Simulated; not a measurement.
# Co3SbS4, r2SCAN: a self-consistent calculation at fixed positions

Program: an electronic-structure code (development build), plane waves with its own PAW datasets. The cell is a known structure type with other elements put in, at an estimated volume. It was generated, and needn't be a real material.

## Input

Lengths are in Å, energies in eV and positions fractional. Keys for the starting density, mixing and convergence are left out.

```yaml
crystal:
  lattice:
    - [0.0, 5.33437132, 0.0]
    - [5.33437132, 0.0, 0.0]
    - [2.66718566, 2.66718566, -5.32644732]
  atoms:
    - { symbol: Co, position: [0.5, 0.5, 0.0] }
    - { symbol: Co, position: [0.75, 0.25, 0.5] }
    - { symbol: Co, position: [0.25, 0.75, 0.5] }
    - { symbol: Sb, position: [0.0, 0.0, 0.0] }
    - { symbol: S, position: [0.387, 0.387, 0.736] }
    - { symbol: S, position: [0.613, 0.123, 0.264] }
    - { symbol: S, position: [0.877, 0.877, 0.736] }
    - { symbol: S, position: [0.123, 0.613, 0.264] }
kpoints:
  mp_grid: { grid: [4, 4, 4], shift: [0.0, 0.0, 0.0] }
magnetization:
  spin_polarized: false
scf:
  occupations: { method: cold, width: 0.1363 }
  lower_state_search: "off"
hamiltonian:
  pseudopotentials: { kind: paw }
  xc: r2scan
basis:
  ecutwfc: 500
```

## Result

- Free energy: -25516.0953 eV per cell, -3189.5119 eV per atom (its zero depends on the PAW datasets)
- Energy extrapolated to zero smearing: -25516.0973 eV per cell
- Valence electrons: 90
- k-points at the start of the run: 13
- Spin: not polarised

Electrons near each atom are the smooth valence density's integral over a sphere (radii in Å: Co 1.39, Sb 1.40, S 1.32). The spheres may overlap, only waves up to 11 Å⁻¹ are summed, and the values aren't ionic charges.

| Atom | Electrons |
|---|---|
| Co 1 | 16.64 |
| Co 2 | 16.82 |
| Co 3 | 16.82 |
| Sb 4 | 13.34 |
| S 5 | 5.50 |
| S 6 | 5.50 |
| S 7 | 5.50 |
| S 8 | 5.50 |

Long-wave Fourier components of the smooth valence density, as its integral over the cell times exp(-iG·r), in electrons:

| h k l | d, Å | Re | Im |
|---|---|---|---|
| 0 0 1 | 5.326 | -4.74 | 0.00 |
| 0 1 0 | 4.770 | -3.64 | 0.00 |
| 0 1 1 | 4.770 | -3.64 | 0.00 |
| 1 0 0 | 4.770 | -3.64 | 0.00 |
| 1 0 1 | 4.770 | -3.64 | 0.00 |
| 1 1 1 | 3.772 | -3.61 | 0.00 |
| 1 -1 0 | 3.772 | -3.61 | 0.00 |
| 1 1 0 | 3.078 | 47.2 | 10.8 |
| 1 1 2 | 3.078 | 47.2 | -10.8 |
| 1 -1 1 | 3.078 | 47.2 | 10.8 |
| 1 -1 -1 | 3.078 | 47.2 | -10.8 |
| 0 1 2 | 2.956 | -3.61 | 0.00 |
| 0 1 -1 | 2.956 | -3.61 | 0.00 |
| 1 0 2 | 2.956 | -3.61 | 0.00 |

This state isn't known to be the ground state.
